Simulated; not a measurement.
# O2Pu2I2, PBE +U: a self-consistent calculation at fixed positions

Program: an electronic-structure code (development build), plane waves with its own PAW datasets. The cell is a known structure type with other elements put in, at an estimated volume. It was generated, and needn't be a real material.

## Input

Lengths are in Å, energies in eV and positions fractional. Keys for the starting density, mixing and convergence are left out.

```yaml
crystal:
  lattice:
    - [4.112076, 0.0, 0.0]
    - [0.0, 4.112076, 0.0]
    - [0.0, 0.0, 9.3316]
  atoms:
    - { symbol: O, position: [0.0, 0.0, 0.0] }
    - { symbol: O, position: [0.5, 0.5, 0.0] }
    - { symbol: Pu, position: [0.0, 0.5, 0.1311] }
    - { symbol: Pu, position: [0.5, 0.0, 0.8689] }
    - { symbol: I, position: [0.0, 0.5, 0.6699] }
    - { symbol: I, position: [0.5, 0.0, 0.3301] }
kpoints:
  mp_grid: { grid: [5, 5, 2], shift: [0.5, 0.5, 0.5] }
magnetization:
  spin_polarized: false
scf:
  occupations: { method: fermi_dirac }
hamiltonian:
  pseudopotentials: { kind: paw }
  xc: pbe
  hubbard:
    projectors: all-electron-ortho-atomic
    sites: [{ species: Pu, l: f, u_eff: 4.35 }]
basis:
  ecutwfc: 420
```

## Result

- Free energy: -46302.9383 eV per cell, -7717.1564 eV per atom (its zero depends on the PAW datasets)
- Energy extrapolated to zero smearing: -46302.8434 eV per cell
- Valence electrons: 78
- k-points at the start of the run: 6
- Spin: not polarised

Electrons near each atom are the smooth valence density's integral over a sphere (radii in Å: O 0.95, Pu 1.40, I 1.40). The spheres may overlap, only waves up to 11 Å⁻¹ are summed, and the values aren't ionic charges.

| Atom | Electrons |
|---|---|
| O 1 | 5.69 |
| O 2 | 5.69 |
| Pu 3 | 13.15 |
| Pu 4 | 13.15 |
| I 5 | 15.11 |
| I 6 | 15.11 |

Eigenvalues of the Hubbard occupation matrices (for one spin):

- Pu 3 5f: 0.02 0.03 0.03 0.03 0.54 0.99 0.99
- Pu 4 5f: 0.02 0.03 0.03 0.03 0.54 0.99 0.99

Long-wave Fourier components of the smooth valence density, as the integral over the cell of the density times exp(-iG·r), in electrons:

| h k l | d, Å | Re | Im |
|---|---|---|---|
| 0 0 1 | 9.332 | 16.0 | 0.00 |
| 0 0 2 | 4.666 | -5.29 | 0.00 |
| 0 1 1 | 3.763 | 0.00 | -7.20 |
| 0 1 -1 | 3.763 | 0.00 | 7.20 |
| 1 0 1 | 3.763 | 0.00 | 7.20 |
| 1 0 -1 | 3.763 | 0.00 | -7.20 |
| 0 0 3 | 3.111 | 17.7 | 0.00 |
| 0 1 2 | 3.085 | 0.00 | 32.9 |
| 0 1 -2 | 3.085 | 0.00 | -32.9 |
| 1 0 2 | 3.085 | 0.00 | -32.9 |
| 1 0 -2 | 3.085 | 0.00 | 32.9 |
| 1 1 0 | 2.908 | -25.0 | 0.00 |
| 1 -1 0 | 2.908 | -25.0 | 0.00 |
| 1 1 1 | 2.776 | 8.54 | 0.00 |

This state isn't known to be the ground state.
